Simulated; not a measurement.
# Mg8Eu4, PBE: a self-consistent calculation at fixed positions

Program: an electronic-structure code (development build), plane waves with its own PAW datasets. The cell matches entry 1536926 of the Crystallography Open Database, at 1.006 times its volume per atom.

## Input

Lengths are in Å, energies in eV and positions fractional. Keys for the starting density, mixing and convergence are left out.

```yaml
crystal:
  lattice:
    - [3.20055, 5.543514, 0.0]
    - [-3.20055, 5.543514, 0.0]
    - [0.0, 0.0, 10.343952]
  atoms:
    - { symbol: Mg, position: [0.8326, 0.8326, 0.25] }
    - { symbol: Mg, position: [0.1674, 0.6652, 0.75] }
    - { symbol: Mg, position: [0.3348, 0.8326, 0.25] }
    - { symbol: Mg, position: [0.1674, 0.1674, 0.75] }
    - { symbol: Mg, position: [0.8326, 0.3348, 0.25] }
    - { symbol: Mg, position: [0.6652, 0.1674, 0.75] }
    - { symbol: Eu, position: [0.3333, 0.3334, 0.06016] }
    - { symbol: Eu, position: [0.6666, 0.6667, 0.56016] }
    - { symbol: Eu, position: [0.3333, 0.3334, 0.43984] }
    - { symbol: Eu, position: [0.6667, 0.6667, 0.93984] }
    - { symbol: Mg, position: [0.0, 0.0, 0.0] }
    - { symbol: Mg, position: [0.0, 0.0, 0.5] }
kpoints:
  mp_grid: { grid: [3, 3, 2], shift: [0.0, 0.0, 0.5] }
magnetization:
  spin_polarized: false
scf:
  occupations: { method: fermi_dirac }
  lower_state_search: "off"
hamiltonian:
  pseudopotentials: { kind: paw }
  xc: pbe
basis:
  ecutwfc: 420
```

## Result

- Free energy: -50430.7679 eV per cell, -4202.5640 eV per atom (its zero depends on the PAW datasets)
- Energy extrapolated to zero smearing: -50428.8831 eV per cell
- Valence electrons: 148
- k-points at the start of the run: 6
- Spin: not polarised

Electrons near each atom are the smooth valence density's integral over a sphere (radii in Å: Mg 1.40, Eu 1.40). The spheres may overlap, only waves up to 11 Å⁻¹ are summed, and the values aren't ionic charges.

| Atom | Electrons |
|---|---|
| Mg 1 | 8.84 |
| Mg 2 | 8.84 |
| Mg 3 | 8.84 |
| Mg 4 | 8.84 |
| Mg 5 | 8.84 |
| Mg 6 | 8.84 |
| Eu 7 | 14.67 |
| Eu 8 | 14.67 |
| Eu 9 | 14.67 |
| Eu 10 | 14.67 |
| Mg 11 | 8.85 |
| Mg 12 | 8.85 |

Long-wave Fourier components of the smooth valence density, as its integral over the cell times exp(-iG·r), in electrons:

| h k l | d, Å | Re | Im |
|---|---|---|---|
| 0 1 0 | 5.543 | -1.69 | 0.01 |
| 1 0 0 | 5.543 | -1.68 | 0.00 |
| 1 1 0 | 5.543 | -1.68 | 0.00 |
| 0 0 2 | 5.172 | 4.83 | 0.00 |
| 0 1 1 | 4.886 | -1.97 | 0.01 |
| 0 1 -1 | 4.886 | 1.97 | -0.01 |
| 1 1 1 | 4.886 | 1.97 | 0.00 |
| 1 1 -1 | 4.886 | -1.98 | 0.01 |
| 1 0 1 | 4.886 | -1.97 | 0.00 |
| 1 0 -1 | 4.886 | 1.98 | 0.01 |
| 0 1 2 | 3.782 | -8.55 | 0.01 |
| 0 1 -2 | 3.782 | -8.55 | 0.01 |
| 1 0 2 | 3.782 | -8.55 | 0.00 |
| 1 0 -2 | 3.782 | -8.55 | -0.01 |

This state isn't known to be the ground state.
